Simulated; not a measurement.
# PbF6ZnC, a composed functional: a self-consistent calculation at fixed positions

Program: an electronic-structure code (development build), plane waves with its own PAW datasets. The cell is a crystal's, with a point defect. It was generated, and needn't be a real material.

## Input

Lengths are in Å, energies in eV and positions fractional. Keys for the starting density, mixing and convergence are left out.

```yaml
crystal:
  lattice:
    - [2.566235, 4.624914, 0.081802]
    - [-2.709707, 4.707748, 0.069642]
    - [0.058833, -3.031727, 4.800117]
  atoms:
    - { symbol: Pb, position: [0.503491, 0.51107, 0.482242] }
    - { symbol: F, position: [0.265527, 0.603379, 0.774368] }
    - { symbol: F, position: [0.878033, 0.248913, 0.740521] }
    - { symbol: F, position: [0.59222, 0.90515, 0.742454] }
    - { symbol: F, position: [0.757883, 0.355889, 0.270683] }
    - { symbol: F, position: [0.083354, 0.753721, 0.215409] }
    - { symbol: F, position: [0.391159, 0.098806, 0.249193] }
    - { symbol: Zn, position: [0.999034, 0.02037, 0.988588] }
    - { symbol: C, position: [0.830715, 0.80824, 0.456695] }
kpoints:
  mp_grid: { grid: [4, 4, 4], shift: [0.5, 0.5, 0.0] }
magnetization:
  spin_polarized: false
scf:
  occupations: { method: cold, width: 0.0406 }
  lower_state_search: "off"
hamiltonian:
  pseudopotentials: { kind: paw }
  xc: { exchange: r2scan, correlation: pbesol }
basis:
  ecutwfc: 500
```

## Result

- Free energy: -20377.3609 eV per cell, -2264.1512 eV per atom (its zero depends on the PAW datasets)
- Energy extrapolated to zero smearing: -20377.3608 eV per cell
- Valence electrons: 72
- k-points at the start of the run: 32
- Spin: not polarised

Electrons near each atom are the smooth valence density's integral over a sphere (radii in Å: Pb 1.40, F 0.96, Zn 1.40, C 1.06). The spheres may overlap, only waves up to 11 Å⁻¹ are summed, and the values aren't ionic charges.

| Atom | Electrons |
|---|---|
| Pb 1 | 12.38 |
| F 2 | 6.70 |
| F 3 | 6.75 |
| F 4 | 6.72 |
| F 5 | 6.88 |
| F 6 | 6.71 |
| F 7 | 6.71 |
| Zn 8 | 11.28 |
| C 9 | 2.85 |

Long-wave Fourier components of the smooth valence density, as its integral over the cell times exp(-iG·r), in electrons:

| h k l | d, Å | Re | Im |
|---|---|---|---|
| 0 0 1 | 4.849 | -2.31 | -1.03 |
| 0 1 0 | 4.447 | 2.42 | 0.82 |
| 1 1 -1 | 4.399 | 0.99 | -0.48 |
| 1 0 0 | 4.351 | 0.78 | 3.33 |
| 1 1 0 | 3.985 | 20.9 | 0.84 |
| 0 1 -1 | 3.899 | 19.4 | -1.83 |
| 1 0 -1 | 3.811 | 19.6 | -4.36 |
| 0 1 1 | 2.881 | 11.8 | -0.61 |
| 1 0 1 | 2.865 | 13.5 | -4.73 |
| 1 1 -2 | 2.823 | 10.0 | -3.72 |
| 1 2 -1 | 2.715 | 3.11 | -3.96 |
| 2 1 -1 | 2.642 | 0.16 | -4.51 |
| 1 -1 0 | 2.637 | -0.04 | 1.50 |
| 1 1 1 | 2.505 | 3.79 | 1.28 |

This state isn't known to be the ground state.
